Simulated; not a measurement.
# Co2Sb2S2, PBE: a self-consistent calculation at fixed positions

Program: an electronic-structure code (development build), plane waves with its own PAW datasets. The cell is strained, with displaced atoms. It was generated, and needn't be a real material.

## Input

Lengths are in Å, energies in eV and positions fractional. Keys for the starting density, mixing and convergence are left out.

```yaml
crystal:
  lattice:
    - [4.927034, 0.023943, 0.013817]
    - [0.028754, 5.821198, 0.031497]
    - [0.01023, 0.019419, 3.480252]
  atoms:
    - { symbol: Co, position: [0.28341, 0.016645, 0.026764] }
    - { symbol: Co, position: [0.714869, 0.474234, 0.513328] }
    - { symbol: Sb, position: [0.042315, 0.371397, 0.986526] }
    - { symbol: Sb, position: [0.95461, 0.858656, 0.526367] }
    - { symbol: S, position: [0.451377, 0.631611, 0.038309] }
    - { symbol: S, position: [0.577033, 0.150415, 0.518184] }
kpoints:
  mp_grid: { grid: [4, 3, 5], shift: [0.0, 0.0, 0.0] }
magnetization:
  spin_polarized: false
scf:
  occupations: { method: fermi_dirac }
  lower_state_search: "off"
hamiltonian:
  pseudopotentials: { kind: paw }
  xc: pbe
basis:
  ecutwfc: 420
```

## Result

- Free energy: -25026.8259 eV per cell, -4171.1377 eV per atom (its zero depends on the PAW datasets)
- Energy extrapolated to zero smearing: -25026.7885 eV per cell
- Valence electrons: 76
- k-points at the start of the run: 31
- Spin: not polarised

Electrons near each atom are the smooth valence density's integral over a sphere (radii in Å: Co 1.39, Sb 1.40, S 1.32). The spheres may overlap, only waves up to 11 Å⁻¹ are summed, and the values aren't ionic charges.

| Atom | Electrons |
|---|---|
| Co 1 | 17.01 |
| Co 2 | 17.50 |
| Sb 3 | 13.31 |
| Sb 4 | 13.22 |
| S 5 | 5.43 |
| S 6 | 5.65 |

Long-wave Fourier components of the smooth valence density, as its integral over the cell times exp(-iG·r), in electrons:

| h k l | d, Å | Re | Im |
|---|---|---|---|
| 0 1 0 | 5.821 | -1.07 | -3.85 |
| 1 0 0 | 4.927 | 8.48 | 0.90 |
| 1 1 0 | 3.779 | -1.41 | -20.4 |
| 1 -1 0 | 3.743 | 1.33 | -22.9 |
| 0 0 1 | 3.480 | -0.11 | 0.92 |
| 0 1 1 | 3.001 | 10.1 | -10.7 |
| 0 1 -1 | 2.973 | 10.0 | -6.32 |
| 0 2 0 | 2.910 | 20.9 | 13.6 |
| 1 0 1 | 2.850 | -3.35 | -27.7 |
| 1 0 -1 | 2.835 | 3.70 | -32.6 |
| 1 1 1 | 2.575 | -17.6 | -13.4 |
| 1 -1 -1 | 2.552 | -8.86 | 13.0 |
| 1 1 -1 | 2.545 | -13.2 | -14.1 |
| 1 -1 1 | 2.545 | -9.46 | 14.1 |

This state isn't known to be the ground state.
